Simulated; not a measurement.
# I6KRb2Bi, r2SCAN: a self-consistent calculation at fixed positions

Program: an electronic-structure code (development build), plane waves with its own PAW datasets. The cell is a slab in vacuum. It was generated, and needn't be a real material.

## Input

Lengths are in Å, energies in eV and positions fractional. Keys for the starting density, mixing and convergence are left out.

```yaml
crystal:
  lattice:
    - [11.693124, 0.0, 0.0]
    - [-0.124025, 8.553099, 0.0]
    - [0.0, 0.0, 19.2709612]
  atoms:
    - { symbol: I, position: [0.351627, 0.110722, 0.45042168] }
    - { symbol: I, position: [0.606088, 0.850441, 0.55443372] }
    - { symbol: I, position: [0.878147, 0.154182, 0.45702777] }
    - { symbol: I, position: [0.102197, 0.873853, 0.55640151] }
    - { symbol: I, position: [0.113163, 0.348468, 0.55331557] }
    - { symbol: I, position: [0.611542, 0.354717, 0.55892185] }
    - { symbol: K, position: [0.617185, 0.10667, 0.44107816] }
    - { symbol: Rb, position: [0.382488, 0.624742, 0.45288326] }
    - { symbol: Rb, position: [0.861914, 0.60614, 0.44511412] }
    - { symbol: Bi, position: [0.112785, 0.116571, 0.44711782] }
kpoints:
  mp_grid: { grid: [2, 2, 1], shift: [0.0, 0.5, 0.0] }
magnetization:
  spin_polarized: false
scf:
  occupations: { method: fermi_dirac, width: 0.059 }
  lower_state_search: "off"
hamiltonian:
  pseudopotentials: { kind: paw }
  xc: r2scan
efield:
  axis: 3
  dipole_correction: true
  amplitude: 0.211
basis:
  ecutwfc: 500
```

## Result

- Free energy: -65684.4858 eV per cell, -6568.4486 eV per atom (its zero depends on the PAW datasets)
- Energy extrapolated to zero smearing: -65684.4749 eV per cell
- Valence electrons: 144
- k-points at the start of the run: 2
- Spin: not polarised

Electrons near each atom are the smooth valence density's integral over a sphere (radii in Å: I 1.40, K 1.40, Rb 1.40, Bi 1.40). The spheres may overlap, only waves up to 11 Å⁻¹ are summed, and the values aren't ionic charges.

| Atom | Electrons |
|---|---|
| I 1 | 15.16 |
| I 2 | 15.09 |
| I 3 | 15.18 |
| I 4 | 15.04 |
| I 5 | 15.07 |
| I 6 | 15.09 |
| K 7 | 7.92 |
| Rb 8 | 7.42 |
| Rb 9 | 7.42 |
| Bi 10 | 12.77 |

Long-wave Fourier components of the smooth valence density, as its integral over the cell times exp(-iG·r), in electrons:

| h k l | d, Å | Re | Im |
|---|---|---|---|
| 0 0 1 | 19.271 | -134 | 0.32 |
| 1 0 0 | 11.692 | 5.43 | -4.07 |
| 1 0 1 | 9.996 | -7.20 | 2.09 |
| 1 0 -1 | 9.996 | -3.38 | 5.69 |
| 0 0 2 | 9.636 | 106 | -0.36 |
| 0 1 0 | 8.553 | 27.7 | -28.5 |
| 0 1 1 | 7.818 | -33.5 | 19.1 |
| 0 1 -1 | 7.818 | -18.3 | 34.3 |
| 1 0 2 | 7.436 | 8.23 | -0.23 |
| 1 0 -2 | 7.436 | 1.54 | -6.54 |
| 1 -1 0 | 6.951 | 7.05 | 0.69 |
| 1 1 0 | 6.856 | 1.19 | -15.9 |
| 1 -1 1 | 6.539 | -6.61 | -1.04 |
| 1 -1 -1 | 6.539 | -6.54 | -1.31 |

This state isn't known to be the ground state.
